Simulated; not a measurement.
# ThPd2Ge2, HSE06: a self-consistent calculation at fixed positions

Program: an electronic-structure code (development build), plane waves with its own PAW datasets. The cell is strained, with displaced atoms. It was generated, and needn't be a real material.

## Input

Lengths are in Å, energies in eV and positions fractional. Keys for the starting density, mixing and convergence are left out.

```yaml
crystal:
  lattice:
    - [0.070478, 4.354856, 0.037217]
    - [4.261304, 0.070478, 0.000243]
    - [2.165605, 2.16889, -5.141801]
  atoms:
    - { symbol: Th, position: [0.985424, 0.982778, 0.002958] }
    - { symbol: Pd, position: [0.755807, 0.218551, 0.541372] }
    - { symbol: Pd, position: [0.308634, 0.726409, 0.48069] }
    - { symbol: Ge, position: [0.419254, 0.37919, 0.246678] }
    - { symbol: Ge, position: [0.663837, 0.631908, 0.729534] }
kpoints:
  mp_grid: { grid: [3, 3, 2], shift: [0, 0, 0] }
magnetization:
  spin_polarized: false
scf:
  occupations: { method: gaussian, width: 0.0387 }
hamiltonian:
  pseudopotentials: { kind: paw }
  xc: hse06
basis:
  ecutwfc: 420
```

## Result

The hybrid ran on the mesh above. Its free energy and density were then corrected to a 5×5×4 mesh, by adding the change that a PBE run showed between the two meshes.

- Free energy: -35782.4285 eV per cell, -7156.4857 eV per atom (its zero depends on the PAW datasets)
- Valence electrons: 76
- k-points at the start of the run: 10
- Spin: not polarised

Electrons near each atom are the smooth valence density's integral over a sphere (radii in Å: Th 1.40, Pd 1.40, Ge 1.40). The spheres may overlap, only waves up to 11 Å⁻¹ are summed, and the values aren't ionic charges.

| Atom | Electrons |
|---|---|
| Th 1 | 8.39 |
| Pd 2 | 17.62 |
| Pd 3 | 17.59 |
| Ge 4 | 13.22 |
| Ge 5 | 13.38 |

Long-wave Fourier components of the smooth valence density, as its integral over the cell times exp(-iG·r), in electrons:

| h k l | d, Å | Re | Im |
|---|---|---|---|
| 0 0 1 | 5.160 | -23.7 | 1.85 |
| 1 0 0 | 4.035 | -14.1 | 5.67 |
| 1 0 1 | 3.986 | -9.05 | 3.37 |
| 0 1 1 | 3.938 | -4.49 | 0.42 |
| 0 1 0 | 3.937 | -9.00 | 1.28 |
| 1 1 1 | 3.095 | -0.88 | -1.23 |
| 1 -1 0 | 2.996 | 0.90 | 4.14 |
| 1 0 -1 | 2.721 | 23.0 | -5.06 |
| 1 0 2 | 2.677 | 21.3 | -2.95 |
| 0 1 2 | 2.677 | 9.24 | 1.55 |
| 0 1 -1 | 2.676 | 11.8 | -2.23 |
| 1 1 0 | 2.668 | 23.6 | -0.09 |
| 1 1 2 | 2.641 | 20.9 | -2.69 |
| 1 -1 -1 | 2.604 | 20.7 | -5.74 |

This state isn't known to be the ground state.
